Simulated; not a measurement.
# Rb2Si2Os2, r2SCAN: a self-consistent calculation at fixed positions

Program: an electronic-structure code (development build), plane waves with its own PAW datasets. The cell is a known structure type with other elements put in, at an estimated volume. It was generated, and needn't be a real material.

## Input

Lengths are in Å, energies in eV and positions fractional. Keys for the starting density, mixing and convergence are left out.

```yaml
crystal:
  lattice:
    - [4.403149, 0.0, 0.0]
    - [0.0, 4.403149, 0.0]
    - [0.0, 0.0, 7.35058]
  atoms:
    - { symbol: Rb, position: [0.25, 0.25, 0.679] }
    - { symbol: Rb, position: [0.75, 0.75, 0.321] }
    - { symbol: Si, position: [0.25, 0.25, 0.175] }
    - { symbol: Si, position: [0.75, 0.75, 0.825] }
    - { symbol: Os, position: [0.75, 0.25, 0.0] }
    - { symbol: Os, position: [0.25, 0.75, 0.0] }
kpoints:
  mp_grid: { grid: [4, 4, 3], shift: [0.5, 0.5, 0.0] }
magnetization:
  spin_polarized: false
scf:
  occupations: { method: fermi_dirac }
  lower_state_search: "off"
hamiltonian:
  pseudopotentials: { kind: paw }
  xc: r2scan
basis:
  ecutwfc: 500
```

## Result

- Free energy: -30627.6205 eV per cell, -5104.6034 eV per atom (its zero depends on the PAW datasets)
- Energy extrapolated to zero smearing: -30627.5371 eV per cell
- Valence electrons: 58
- k-points at the start of the run: 6
- Spin: not polarised

Electrons near each atom are the smooth valence density's integral over a sphere (radii in Å: Rb 1.40, Si 1.40, Os 1.40). The spheres may overlap, only waves up to 11 Å⁻¹ are summed, and the values aren't ionic charges.

| Atom | Electrons |
|---|---|
| Rb 1 | 7.56 |
| Rb 2 | 7.56 |
| Si 3 | 3.50 |
| Si 4 | 3.50 |
| Os 5 | 14.78 |
| Os 6 | 14.78 |

Long-wave Fourier components of the smooth valence density, as its integral over the cell times exp(-iG·r), in electrons:

| h k l | d, Å | Re | Im |
|---|---|---|---|
| 0 0 1 | 7.351 | 25.4 | 0.00 |
| 0 1 1 | 3.777 | 6.35 | 0.00 |
| 0 1 -1 | 3.777 | -6.35 | 0.00 |
| 1 0 1 | 3.777 | 6.35 | 0.00 |
| 1 0 -1 | 3.777 | -6.35 | 0.00 |
| 0 0 2 | 3.675 | 13.0 | 0.00 |
| 1 1 0 | 3.114 | 7.72 | 0.00 |
| 1 -1 0 | 3.114 | -7.72 | 0.00 |
| 1 1 1 | 2.867 | 20.0 | 0.00 |
| 1 1 -1 | 2.867 | 20.0 | 0.00 |
| 1 -1 1 | 2.867 | -20.0 | 0.00 |
| 1 -1 -1 | 2.867 | -20.0 | 0.00 |
| 0 1 2 | 2.821 | -7.39 | 0.00 |
| 0 1 -2 | 2.821 | 7.39 | 0.00 |

This state isn't known to be the ground state.
